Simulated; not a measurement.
# H8RbV5, BLYP: a self-consistent calculation at fixed positions

Program: an electronic-structure code (development build), plane waves with its own PAW datasets. The cell is a known structure type with other elements put in, then strained and with its atoms displaced. It was generated, and needn't be a real material.

## Input

Lengths are in Å, energies in eV and positions fractional. Keys for the starting density, mixing and convergence are left out.

```yaml
crystal:
  lattice:
    - [0.001338, 2.931782, 0.004992]
    - [7.549413, -1.462435, -0.011953]
    - [1.873101, -0.011249, -7.121478]
  atoms:
    - { symbol: H, position: [0.222831, 0.480584, 0.857226] }
    - { symbol: H, position: [0.773314, 0.508802, 0.163284] }
    - { symbol: Rb, position: [0.516422, 0.002691, 0.493081] }
    - { symbol: H, position: [0.164195, 0.342562, 0.512686] }
    - { symbol: H, position: [0.837343, 0.661744, 0.49165] }
    - { symbol: H, position: [0.068065, 0.174132, 0.168064] }
    - { symbol: H, position: [0.891833, 0.825859, 0.832303] }
    - { symbol: H, position: [0.59459, 0.144665, 0.847233] }
    - { symbol: H, position: [0.438698, 0.845727, 0.151342] }
    - { symbol: V, position: [0.309481, 0.590944, 0.32971] }
    - { symbol: V, position: [0.717441, 0.40556, 0.664028] }
    - { symbol: V, position: [0.333304, 0.673144, 0.990062] }
    - { symbol: V, position: [0.673813, 0.32812, 0.009678] }
    - { symbol: V, position: [0.987264, 0.989755, 0.987858] }
kpoints:
  mp_grid: { grid: [6, 3, 3], shift: [0.5, 0.0, 0.5] }
magnetization:
  spin_polarized: false
scf:
  occupations: { method: fermi_dirac, width: 0.1452 }
  lower_state_search: "off"
hamiltonian:
  pseudopotentials: { kind: paw }
  xc: blyp
basis:
  ecutwfc: 420
```

## Result

- Free energy: -18000.5642 eV per cell, -1285.7546 eV per atom (its zero depends on the PAW datasets)
- Energy extrapolated to zero smearing: -18000.1966 eV per cell
- Valence electrons: 82
- k-points at the start of the run: 27
- Spin: not polarised

Electrons near each atom are the smooth valence density's integral over a sphere (radii in Å: H 0.66, Rb 1.40, V 1.40). The spheres may overlap, only waves up to 11 Å⁻¹ are summed, and the values aren't ionic charges.

| Atom | Electrons |
|---|---|
| H 1 | 0.68 |
| H 2 | 0.67 |
| Rb 3 | 7.52 |
| H 4 | 0.68 |
| H 5 | 0.66 |
| H 6 | 0.66 |
| H 7 | 0.68 |
| H 8 | 0.69 |
| H 9 | 0.69 |
| V 10 | 12.09 |
| V 11 | 12.06 |
| V 12 | 12.21 |
| V 13 | 12.16 |
| V 14 | 12.06 |

Long-wave Fourier components of the smooth valence density, as its integral over the cell times exp(-iG·r), in electrons:

| h k l | d, Å | Re | Im |
|---|---|---|---|
| 0 1 0 | 7.299 | -12.4 | 0.45 |
| 0 0 1 | 7.119 | 17.4 | 0.33 |
| 0 1 1 | 5.907 | 13.7 | 2.15 |
| 0 1 -1 | 4.548 | -4.61 | 0.17 |
| 0 2 0 | 3.650 | 10.8 | 1.41 |
| 0 2 1 | 3.648 | -23.8 | 1.24 |
| 0 1 2 | 3.580 | 1.42 | 2.39 |
| 0 0 2 | 3.559 | 23.0 | 1.55 |
| 0 2 -1 | 2.955 | 5.03 | 0.92 |
| 0 2 2 | 2.953 | 13.8 | 3.37 |
| 0 1 -2 | 2.919 | 20.0 | -1.48 |
| 1 0 0 | 2.875 | -7.30 | 1.92 |
| 1 -1 0 | 2.873 | -8.95 | 1.45 |
| 1 -1 -1 | 2.716 | -7.74 | 0.65 |

This state isn't known to be the ground state.
